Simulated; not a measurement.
# Ge4Fe2, r2SCAN: a self-consistent calculation at fixed positions

Program: an electronic-structure code (development build), plane waves with its own PAW datasets. The cell is a known structure type with other elements put in, then strained and with its atoms displaced. It was generated, and needn't be a real material.

## Input

Lengths are in Å, energies in eV and positions fractional. Keys for the starting density, mixing and convergence are left out.

```yaml
crystal:
  lattice:
    - [-0.014642, 4.7e-05, 4.692942]
    - [2.945191, -3.06406, 2.337452]
    - [2.835725, 2.939953, -2.355432]
  atoms:
    - { symbol: Ge, position: [0.677218, 0.497523, 0.819003] }
    - { symbol: Ge, position: [0.160133, 0.190277, 0.515487] }
    - { symbol: Ge, position: [0.33812, 0.486272, 0.182604] }
    - { symbol: Ge, position: [0.864781, 0.828227, 0.501653] }
    - { symbol: Fe, position: [0.271565, 0.990117, 0.008641] }
    - { symbol: Fe, position: [0.768101, 0.002712, 0.001299] }
kpoints:
  mp_grid: { grid: [5, 4, 5], shift: [0.5, 0.5, 0.0] }
magnetization:
  spin_polarized: false
scf:
  occupations: { method: fermi_dirac, width: 0.0853 }
  lower_state_search: "off"
hamiltonian:
  pseudopotentials: { kind: paw }
  xc: r2scan
basis:
  ecutwfc: 500
```

## Result

- Free energy: -26181.4795 eV per cell, -4363.5799 eV per atom (its zero depends on the PAW datasets)
- Energy extrapolated to zero smearing: -26181.4030 eV per cell
- Valence electrons: 88
- k-points at the start of the run: 50
- Spin: not polarised

Electrons near each atom are the smooth valence density's integral over a sphere (radii in Å: Ge 1.40, Fe 1.40). The spheres may overlap, only waves up to 11 Å⁻¹ are summed, and the values aren't ionic charges.

| Atom | Electrons |
|---|---|
| Ge 1 | 13.18 |
| Ge 2 | 13.19 |
| Ge 3 | 13.19 |
| Ge 4 | 13.25 |
| Fe 5 | 16.39 |
| Fe 6 | 16.37 |

Long-wave Fourier components of the smooth valence density, as its integral over the cell times exp(-iG·r), in electrons:

| h k l | d, Å | Re | Im |
|---|---|---|---|
| 0 1 0 | 4.252 | 13.7 | -1.10 |
| 0 0 1 | 4.077 | 13.4 | 0.33 |
| 1 1 -1 | 3.697 | -2.71 | -0.97 |
| 1 0 0 | 3.696 | 2.16 | -0.47 |
| 1 0 -1 | 3.654 | -0.54 | -0.24 |
| 1 1 0 | 3.631 | 0.36 | 1.32 |
| 0 1 -1 | 3.000 | 6.76 | 0.85 |
| 0 1 1 | 2.889 | 6.98 | 0.22 |
| 1 -1 0 | 2.349 | 23.6 | -1.02 |
| 2 1 -1 | 2.346 | 13.2 | 0.54 |
| 1 2 -1 | 2.344 | 28.7 | -1.77 |
| 1 -1 -1 | 2.311 | -25.5 | 0.39 |
| 1 2 0 | 2.300 | -21.4 | 2.67 |
| 1 1 -2 | 2.289 | -20.7 | -0.08 |

This state isn't known to be the ground state.
